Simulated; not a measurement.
# GdMnGa3, r2SCAN: a self-consistent calculation at fixed positions

Program: an electronic-structure code (development build), plane waves with its own PAW datasets. The cell is a known structure type with other elements put in, at an estimated volume. It was generated, and needn't be a real material.

## Input

Lengths are in Å, energies in eV and positions fractional. Keys for the starting density, mixing and convergence are left out.

```yaml
crystal:
  lattice:
    - [0.0, 4.098611, 0.0]
    - [4.098611, 0.0, 0.0]
    - [2.049305, 2.049305, -5.240281]
  atoms:
    - { symbol: Gd, position: [0.11609, 0.11609, 0.76782] }
    - { symbol: Mn, position: [0.5141, 0.5141, 0.9718] }
    - { symbol: Ga, position: [0.86627, 0.36627, 0.26746] }
    - { symbol: Ga, position: [0.36627, 0.86627, 0.26746] }
    - { symbol: Ga, position: [0.7359, 0.7359, 0.5282] }
kpoints:
  mp_grid: { grid: [5, 5, 4], shift: [0.0, 0.0, 0.0] }
magnetization:
  spin_polarized: false
scf:
  occupations: { method: tetrahedron }
hamiltonian:
  pseudopotentials: { kind: paw }
  xc: r2scan
basis:
  ecutwfc: 500
```

## Result

- Free energy: -24613.1458 eV per cell, -4922.6292 eV per atom (its zero depends on the PAW datasets)
- Valence electrons: 72
- k-points at the start of the run: 33
- Spin: not polarised

Electrons near each atom are the smooth valence density's integral over a sphere (radii in Å: Gd 1.40, Mn 1.40, Ga 1.40). The spheres may overlap, only waves up to 11 Å⁻¹ are summed, and the values aren't ionic charges.

| Atom | Electrons |
|---|---|
| Gd 1 | 15.88 |
| Mn 2 | 14.63 |
| Ga 3 | 12.26 |
| Ga 4 | 12.26 |
| Ga 5 | 12.57 |

Long-wave Fourier components of the smooth valence density, as its integral over the cell times exp(-iG·r), in electrons:

| h k l | d, Å | Re | Im |
|---|---|---|---|
| 0 0 1 | 5.240 | 1.01 | -3.59 |
| 0 1 0 | 3.817 | -3.41 | 2.92 |
| 0 1 1 | 3.817 | -3.41 | -2.92 |
| 1 0 0 | 3.817 | -3.41 | 2.92 |
| 1 0 1 | 3.817 | -3.41 | -2.92 |
| 1 1 1 | 2.898 | 11.4 | 0.00 |
| 1 -1 0 | 2.898 | 11.4 | 0.00 |
| 0 1 2 | 2.659 | -12.5 | 13.4 |
| 0 1 -1 | 2.659 | -12.5 | -13.4 |
| 1 0 2 | 2.659 | -12.5 | 13.4 |
| 1 0 -1 | 2.659 | -12.5 | -13.4 |
| 0 0 2 | 2.620 | -8.71 | 6.06 |
| 1 1 0 | 2.536 | 3.77 | -28.4 |
| 1 1 2 | 2.536 | 3.76 | 28.3 |

This state isn't known to be the ground state.
